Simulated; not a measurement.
# Mn2Ge2Mg2, r2SCAN: a self-consistent calculation at fixed positions

Program: an electronic-structure code (development build), plane waves with its own PAW datasets. The cell is strained, with displaced atoms. It was generated, and needn't be a real material.

## Input

Lengths are in Å, energies in eV and positions fractional. Keys for the starting density, mixing and convergence are left out.

```yaml
crystal:
  lattice:
    - [3.987947, -0.000635, 0.000352]
    - [-0.000635, 3.990281, 0.000854]
    - [0.000581, 0.00141, 6.579743]
  atoms:
    - { symbol: Mn, position: [0.73521, 0.263226, 0.529281] }
    - { symbol: Mn, position: [0.262998, 0.690769, 0.476496] }
    - { symbol: Ge, position: [0.281162, 0.287067, 0.76255] }
    - { symbol: Ge, position: [0.766852, 0.758916, 0.235348] }
    - { symbol: Mg, position: [0.277337, 0.213939, 0.14641] }
    - { symbol: Mg, position: [0.734102, 0.710959, 0.826727] }
kpoints:
  mp_grid: { grid: [5, 5, 3], shift: [0.0, 0.5, 0.5] }
magnetization:
  spin_polarized: false
scf:
  occupations: { method: fermi_dirac }
  lower_state_search: "off"
hamiltonian:
  pseudopotentials: { kind: paw }
  xc: r2scan
basis:
  ecutwfc: 500
```

## Result

- Free energy: -20264.4854 eV per cell, -3377.4142 eV per atom (its zero depends on the PAW datasets)
- Energy extrapolated to zero smearing: -20264.3635 eV per cell
- Valence electrons: 78
- k-points at the start of the run: 38
- Spin: not polarised

Electrons near each atom are the smooth valence density's integral over a sphere (radii in Å: Mn 1.40, Ge 1.40, Mg 1.40). The spheres may overlap, only waves up to 11 Å⁻¹ are summed, and the values aren't ionic charges.

| Atom | Electrons |
|---|---|
| Mn 1 | 14.45 |
| Mn 2 | 14.45 |
| Ge 3 | 13.22 |
| Ge 4 | 13.06 |
| Mg 5 | 8.98 |
| Mg 6 | 9.04 |

Long-wave Fourier components of the smooth valence density, as its integral over the cell times exp(-iG·r), in electrons:

| h k l | d, Å | Re | Im |
|---|---|---|---|
| 0 0 1 | 6.580 | -15.3 | 1.34 |
| 0 1 0 | 3.990 | -7.54 | -0.54 |
| 1 0 0 | 3.988 | -5.28 | 0.21 |
| 0 1 1 | 3.413 | 16.9 | -5.77 |
| 0 1 -1 | 3.411 | -6.83 | 5.28 |
| 1 0 1 | 3.411 | 5.04 | -3.62 |
| 1 0 -1 | 3.410 | -3.51 | 2.03 |
| 0 0 2 | 3.290 | -5.60 | -2.09 |
| 1 -1 0 | 2.821 | 13.1 | -1.16 |
| 1 1 0 | 2.820 | -11.6 | 5.69 |
| 1 -1 -1 | 2.593 | 26.7 | -4.96 |
| 1 -1 1 | 2.593 | 24.7 | -3.92 |
| 1 1 1 | 2.593 | -26.6 | -2.75 |
| 1 1 -1 | 2.592 | -26.3 | -4.40 |

This state isn't known to be the ground state.
